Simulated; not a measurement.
# I2N2Ca4InLi2Au, a composed functional: a self-consistent calculation at fixed positions

Program: an electronic-structure code (development build), plane waves with its own PAW datasets. The cell is a stack of two films. It was generated, and needn't be a real material.

## Input

Lengths are in Å, energies in eV and positions fractional. Keys for the starting density, mixing and convergence are left out.

```yaml
crystal:
  lattice:
    - [4.233547, -0.02664, -0.001535]
    - [2.093701, 3.497233, -0.094706]
    - [-0.008469, -0.598424, 22.730971]
  atoms:
    - { symbol: I, position: [0.319881, 0.912219, 0.070761] }
    - { symbol: I, position: [0.618688, 0.281871, 0.458187] }
    - { symbol: "N", position: [0.922597, 0.643016, 0.253199] }
    - { symbol: "N", position: [0.933106, 0.645757, 0.652814] }
    - { symbol: Ca, position: [0.279833, 0.987768, 0.323843] }
    - { symbol: Ca, position: [0.584526, 0.289526, 0.713401] }
    - { symbol: Ca, position: [0.247158, 0.941076, 0.581949] }
    - { symbol: Ca, position: [0.652288, 0.27915, 0.192021] }
    - { symbol: In, position: [0.474461, 0.080432, 0.924663] }
    - { symbol: Li, position: [0.804805, 0.383537, 0.963719] }
    - { symbol: Au, position: [0.179535, 0.685566, 0.869868] }
    - { symbol: Li, position: [0.794098, 0.47532, 0.827904] }
kpoints:
  mp_grid: { grid: [5, 5, 1], shift: [0.5, 0.5, 0.0] }
magnetization:
  spin_polarized: false
scf:
  occupations: { method: fermi_dirac, width: 0.025 }
  lower_state_search: "off"
hamiltonian:
  pseudopotentials: { kind: paw }
  xc: { exchange: rpw86, correlation: pbe }
basis:
  ecutwfc: 420
```

## Result

- Free energy: -42545.0718 eV per cell, -3545.4227 eV per atom (its zero depends on the PAW datasets)
- Energy extrapolated to zero smearing: -42545.0713 eV per cell
- Valence electrons: 122
- k-points at the start of the run: 13
- Spin: not polarised

Electrons near each atom are the smooth valence density's integral over a sphere (radii in Å: I 1.40, N 1.02, Ca 1.40, In 1.40, Li 1.40, Au 1.40). The spheres may overlap, only waves up to 11 Å⁻¹ are summed, and the values aren't ionic charges.

| Atom | Electrons |
|---|---|
| I 1 | 15.08 |
| I 2 | 15.07 |
| N 3 | 4.48 |
| N 4 | 4.48 |
| Ca 5 | 8.28 |
| Ca 6 | 8.34 |
| Ca 7 | 8.28 |
| Ca 8 | 8.30 |
| In 9 | 11.67 |
| Li 10 | 2.77 |
| Au 11 | 17.97 |
| Li 12 | 2.93 |

Long-wave Fourier components of the smooth valence density, as its integral over the cell times exp(-iG·r), in electrons:

| h k l | d, Å | Re | Im |
|---|---|---|---|
| 0 0 1 | 22.707 | 12.9 | 6.79 |
| 0 0 2 | 11.353 | 8.49 | 12.0 |
| 0 0 3 | 7.569 | -8.43 | 11.9 |
| 0 0 4 | 5.677 | -14.1 | 8.54 |
| 0 0 5 | 4.541 | -24.9 | -24.4 |
| 0 0 6 | 3.784 | -12.7 | -8.93 |
| 1 0 0 | 3.645 | -18.2 | -13.1 |
| 1 0 1 | 3.614 | 3.92 | -11.6 |
| 1 1 0 | 3.604 | 16.7 | 3.07 |
| 1 0 -1 | 3.584 | -5.55 | -19.3 |
| 1 1 -1 | 3.575 | 7.29 | -4.77 |
| 1 1 1 | 3.544 | -21.3 | -2.14 |
| 0 1 0 | 3.507 | 10.7 | -1.98 |
| 1 0 2 | 3.498 | -7.27 | -8.16 |

This state isn't known to be the ground state.
